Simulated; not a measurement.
# RbNbO3, PBE: a self-consistent calculation at fixed positions

Program: an electronic-structure code (development build), plane waves with its own PAW datasets. The cell matches entry 1568982 of the Crystallography Open Database, at 0.992 times its volume per atom.

## Input

Lengths are in Å, energies in eV and positions fractional. Keys for the starting density, mixing and convergence are left out.

```yaml
crystal:
  lattice:
    - [3.998085, 0.0, 0.0]
    - [0.0, 3.998085, 0.0]
    - [0.0, 0.0, 4.30373]
  atoms:
    - { symbol: Rb, position: [0.0, 0.0, 0.0] }
    - { symbol: Nb, position: [0.5, 0.5, 0.5251] }
    - { symbol: O, position: [0.5, 0.5, 0.9509] }
    - { symbol: O, position: [0.5, 0.0, 0.4742] }
    - { symbol: O, position: [0.0, 0.5, 0.4742] }
kpoints:
  mp_grid: { grid: [5, 5, 4], shift: [0.0, 0.0, 0.0] }
magnetization:
  spin_polarized: false
scf:
  occupations: { method: fermi_dirac }
  lower_state_search: "off"
hamiltonian:
  pseudopotentials: { kind: paw }
  xc: pbe
basis:
  ecutwfc: 420
```

## Result

- Free energy: -9526.7338 eV per cell, -1905.3468 eV per atom (its zero depends on the PAW datasets)
- Energy extrapolated to zero smearing: -9526.7338 eV per cell
- Valence electrons: 40
- k-points at the start of the run: 18
- Spin: not polarised

Electrons near each atom are the smooth valence density's integral over a sphere (radii in Å: Rb 1.40, Nb 1.40, O 0.95). The spheres may overlap, only waves up to 11 Å⁻¹ are summed, and the values aren't ionic charges.

| Atom | Electrons |
|---|---|
| Rb 1 | 7.56 |
| Nb 2 | 11.97 |
| O 3 | 5.73 |
| O 4 | 5.74 |
| O 5 | 5.74 |

Long-wave Fourier components of the smooth valence density, as the integral over the cell of the density times exp(-iG·r), in electrons:

| h k l | d, Å | Re | Im |
|---|---|---|---|
| 0 0 1 | 4.304 | -8.26 | 1.34 |
| 0 1 0 | 3.998 | -7.97 | 0.00 |
| 1 0 0 | 3.998 | -7.97 | 0.00 |
| 0 1 1 | 2.929 | 6.18 | -2.42 |
| 0 1 -1 | 2.929 | 6.18 | 2.42 |
| 1 0 1 | 2.929 | 6.18 | -2.42 |
| 1 0 -1 | 2.929 | 6.18 | 2.42 |
| 1 1 0 | 2.827 | 5.68 | 0.00 |
| 1 -1 0 | 2.827 | 5.68 | 0.00 |
| 1 1 1 | 2.363 | 8.79 | 3.15 |
| 1 1 -1 | 2.363 | 8.79 | -3.15 |
| 1 -1 1 | 2.363 | 8.79 | 3.15 |
| 1 -1 -1 | 2.363 | 8.79 | -3.15 |
| 0 0 2 | 2.152 | 15.4 | 2.79 |

This state isn't known to be the ground state.
